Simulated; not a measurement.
# Ba2WIrO6, PBEsol with spin-orbit coupling: a self-consistent calculation at fixed positions

Program: an electronic-structure code (development build), plane waves with its own PAW datasets. The cell is a known structure type with other elements put in, then strained and with its atoms displaced. It was generated, and needn't be a real material.

## Input

Lengths are in Å, energies in eV and positions fractional. Keys for the starting density, mixing and convergence are left out.

```yaml
crystal:
  lattice:
    - [0.077946, 4.119689, 3.941144]
    - [4.10363, -0.010449, 4.02954]
    - [3.989589, 4.094044, 0.103592]
  atoms:
    - { symbol: Ba, position: [0.268071, 0.239698, 0.239154] }
    - { symbol: Ba, position: [0.748772, 0.749245, 0.743985] }
    - { symbol: W, position: [0.000684, 0.982633, 0.028562] }
    - { symbol: Ir, position: [0.499673, 0.502297, 0.501622] }
    - { symbol: O, position: [0.760549, 0.23039, 0.245594] }
    - { symbol: O, position: [0.25622, 0.766707, 0.237718] }
    - { symbol: O, position: [0.266011, 0.737481, 0.747977] }
    - { symbol: O, position: [0.748835, 0.238738, 0.754849] }
    - { symbol: O, position: [0.234909, 0.258067, 0.744449] }
    - { symbol: O, position: [0.745194, 0.768254, 0.236185] }
kpoints:
  mp_grid: { grid: [4, 4, 4], shift: [0.0, 0.5, 0.0] }
magnetization:
  noncollinear: true
  spin_orbit: true
scf:
  occupations: { method: fermi_dirac, width: 0.0124 }
hamiltonian:
  pseudopotentials: { kind: paw_fr }
  xc: pbesol
basis:
  ecutwfc: 420
```

## Result

- Free energy: -37216.0386 eV per cell, -3721.6039 eV per atom (its zero depends on the PAW datasets)
- Energy extrapolated to zero smearing: -37216.0366 eV per cell
- Valence electrons: 87
- k-points at the start of the run: 32
- Spin: spinor wavefunctions, with every site's spin moment under 0.01 μB

Electrons near each atom are the smooth valence density's integral over a sphere (radii in Å: Ba 1.40, W 1.40, Ir 1.40, O 0.95). The spheres may overlap, only waves up to 11 Å⁻¹ are summed, and the values aren't ionic charges.

| Atom | Electrons |
|---|---|
| Ba 1 | 7.45 |
| Ba 2 | 7.45 |
| W 3 | 13.33 |
| Ir 4 | 16.42 |
| O 5 | 5.76 |
| O 6 | 5.75 |
| O 7 | 5.74 |
| O 8 | 5.67 |
| O 9 | 5.73 |
| O 10 | 5.80 |

Long-wave Fourier components of the smooth valence density, as its integral over the cell times exp(-iG·r), in electrons:

| h k l | d, Å | Re | Im |
|---|---|---|---|
| 0 1 0 | 4.720 | -1.15 | 1.23 |
| 1 1 1 | 4.705 | -2.52 | -0.38 |
| 1 0 0 | 4.579 | -3.80 | 0.00 |
| 0 0 1 | 4.541 | -2.04 | -1.51 |
| 1 0 1 | 4.112 | 21.1 | -1.29 |
| 0 1 1 | 4.004 | 21.4 | -3.28 |
| 1 1 0 | 3.930 | 21.1 | 1.05 |
| 1 -1 0 | 2.882 | 13.9 | 1.68 |
| 1 2 1 | 2.875 | 14.0 | -0.74 |
| 1 1 2 | 2.856 | 13.4 | -1.23 |
| 2 1 1 | 2.847 | 13.7 | -1.91 |
| 0 1 -1 | 2.835 | 13.4 | 4.07 |
| 1 0 -1 | 2.739 | 12.5 | 1.18 |
| 1 -1 1 | 2.478 | -3.65 | -1.71 |

A later search on this cell and these settings reached a state 2.0 meV per atom lower, so the state above isn't the ground state.
